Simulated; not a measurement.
# ThB6, a composed functional: a self-consistent calculation at fixed positions

Program: an electronic-structure code (development build), plane waves with its own PAW datasets. The cell is strained, with displaced atoms. It was generated, and needn't be a real material.

## Input

Lengths are in Å, energies in eV and positions fractional. Keys for the starting density, mixing and convergence are left out.

```yaml
crystal:
  lattice:
    - [4.185655, 0.020488, 0.04782]
    - [0.020488, 4.090844, -0.020941]
    - [0.04782, -0.020941, 4.107879]
  atoms:
    - { symbol: Th, position: [0.504221, 0.471061, 0.515794] }
    - { symbol: B, position: [0.291024, 0.993942, 0.971832] }
    - { symbol: B, position: [0.982694, 0.291259, 0.010495] }
    - { symbol: B, position: [0.6807, 0.997594, 0.993725] }
    - { symbol: B, position: [0.001682, 0.715451, 0.997174] }
    - { symbol: B, position: [0.016511, 0.000853, 0.318562] }
    - { symbol: B, position: [0.98812, 0.996581, 0.720832] }
kpoints:
  mp_grid: { grid: [4, 5, 5], shift: [0.5, 0.0, 0.0] }
magnetization:
  spin_polarized: false
scf:
  occupations: { method: fermi_dirac }
  lower_state_search: "off"
hamiltonian:
  pseudopotentials: { kind: paw }
  xc: { exchange: b88, correlation: pbe }
basis:
  ecutwfc: 420
```

## Result

- Free energy: -14225.9091 eV per cell, -2032.2727 eV per atom (its zero depends on the PAW datasets)
- Energy extrapolated to zero smearing: -14225.8779 eV per cell
- Valence electrons: 30
- k-points at the start of the run: 50
- Spin: not polarised

Electrons near each atom are the smooth valence density's integral over a sphere (radii in Å: Th 1.40, B 1.15). The spheres may overlap, only waves up to 11 Å⁻¹ are summed, and the values aren't ionic charges.

| Atom | Electrons |
|---|---|
| Th 1 | 8.55 |
| B 2 | 3.75 |
| B 3 | 3.61 |
| B 4 | 3.58 |
| B 5 | 3.72 |
| B 6 | 3.46 |
| B 7 | 3.95 |

Long-wave Fourier components of the smooth valence density, as its integral over the cell times exp(-iG·r), in electrons:

| h k l | d, Å | Re | Im |
|---|---|---|---|
| 1 0 0 | 4.185 | 0.38 | 0.19 |
| 0 0 1 | 4.107 | 0.58 | 1.15 |
| 0 1 0 | 4.090 | 0.97 | -0.99 |
| 1 0 1 | 2.966 | 4.67 | -0.40 |
| 1 1 0 | 2.940 | 4.97 | 0.44 |
| 0 1 -1 | 2.913 | 4.81 | 0.65 |
| 1 -1 0 | 2.910 | 4.42 | -0.97 |
| 1 0 -1 | 2.898 | 4.51 | 0.37 |
| 0 1 1 | 2.883 | 4.50 | 0.87 |
| 1 -1 1 | 2.401 | -3.87 | 0.66 |
| 1 1 1 | 2.401 | -3.89 | -0.10 |
| 1 1 -1 | 2.381 | -3.43 | -0.65 |
| 1 -1 -1 | 2.349 | -3.82 | 0.07 |
| 2 0 0 | 2.092 | 2.98 | -0.16 |

This state isn't known to be the ground state.
